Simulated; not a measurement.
# Cl2Ba2H2, PBE: a self-consistent calculation at fixed positions

Program: an electronic-structure code (development build), plane waves with its own PAW datasets. The cell is strained, with displaced atoms. It was generated, and needn't be a real material.

## Input

Lengths are in Å, energies in eV and positions fractional. Keys for the starting density, mixing and convergence are left out.

```yaml
crystal:
  lattice:
    - [4.53203, -0.121763, 0.039057]
    - [-0.121763, 4.293192, 0.08146]
    - [0.064336, 0.134185, 7.573541]
  atoms:
    - { symbol: Cl, position: [0.269118, 0.22941, 0.670271] }
    - { symbol: Cl, position: [0.744314, 0.75499, 0.359752] }
    - { symbol: Ba, position: [0.31556, 0.228084, 0.236557] }
    - { symbol: Ba, position: [0.797282, 0.804941, 0.748186] }
    - { symbol: H, position: [0.710762, 0.231371, 0.01378] }
    - { symbol: H, position: [0.229693, 0.737663, 0.049833] }
kpoints:
  mp_grid: { grid: [4, 4, 3], shift: [0.5, 0.5, 0.5] }
magnetization:
  spin_polarized: false
scf:
  occupations: { method: fermi_dirac }
  lower_state_search: "off"
hamiltonian:
  pseudopotentials: { kind: paw }
  xc: pbe
basis:
  ecutwfc: 420
```

## Result

- Free energy: -14098.3769 eV per cell, -2349.7295 eV per atom (its zero depends on the PAW datasets)
- Energy extrapolated to zero smearing: -14098.3769 eV per cell
- Valence electrons: 36
- k-points at the start of the run: 24
- Spin: not polarised

Electrons near each atom are the smooth valence density's integral over a sphere (radii in Å: Cl 1.28, Ba 1.40, H 0.66). The spheres may overlap, only waves up to 11 Å⁻¹ are summed, and the values aren't ionic charges.

| Atom | Electrons |
|---|---|
| Cl 1 | 6.27 |
| Cl 2 | 6.26 |
| Ba 3 | 7.36 |
| Ba 4 | 7.36 |
| H 5 | 0.62 |
| H 6 | 0.62 |

Long-wave Fourier components of the smooth valence density, as its integral over the cell times exp(-iG·r), in electrons:

| h k l | d, Å | Re | Im |
|---|---|---|---|
| 0 0 1 | 7.569 | -4.33 | 0.22 |
| 1 0 0 | 4.526 | -1.59 | 0.23 |
| 0 1 0 | 4.286 | 3.54 | -0.21 |
| 1 0 1 | 3.917 | -1.81 | 1.95 |
| 1 0 -1 | 3.853 | 1.91 | -4.23 |
| 0 1 1 | 3.791 | -1.91 | 0.18 |
| 0 0 2 | 3.784 | -11.2 | -0.99 |
| 0 1 -1 | 3.671 | 1.12 | -2.57 |
| 1 -1 0 | 3.202 | 13.1 | -2.67 |
| 1 1 0 | 3.029 | -11.8 | 3.41 |
| 1 -1 -1 | 2.965 | -4.36 | -1.13 |
| 1 -1 1 | 2.934 | -6.22 | 1.07 |
| 1 0 2 | 2.930 | -6.51 | 1.54 |
| 0 1 2 | 2.891 | -7.91 | 0.82 |

This state isn't known to be the ground state.
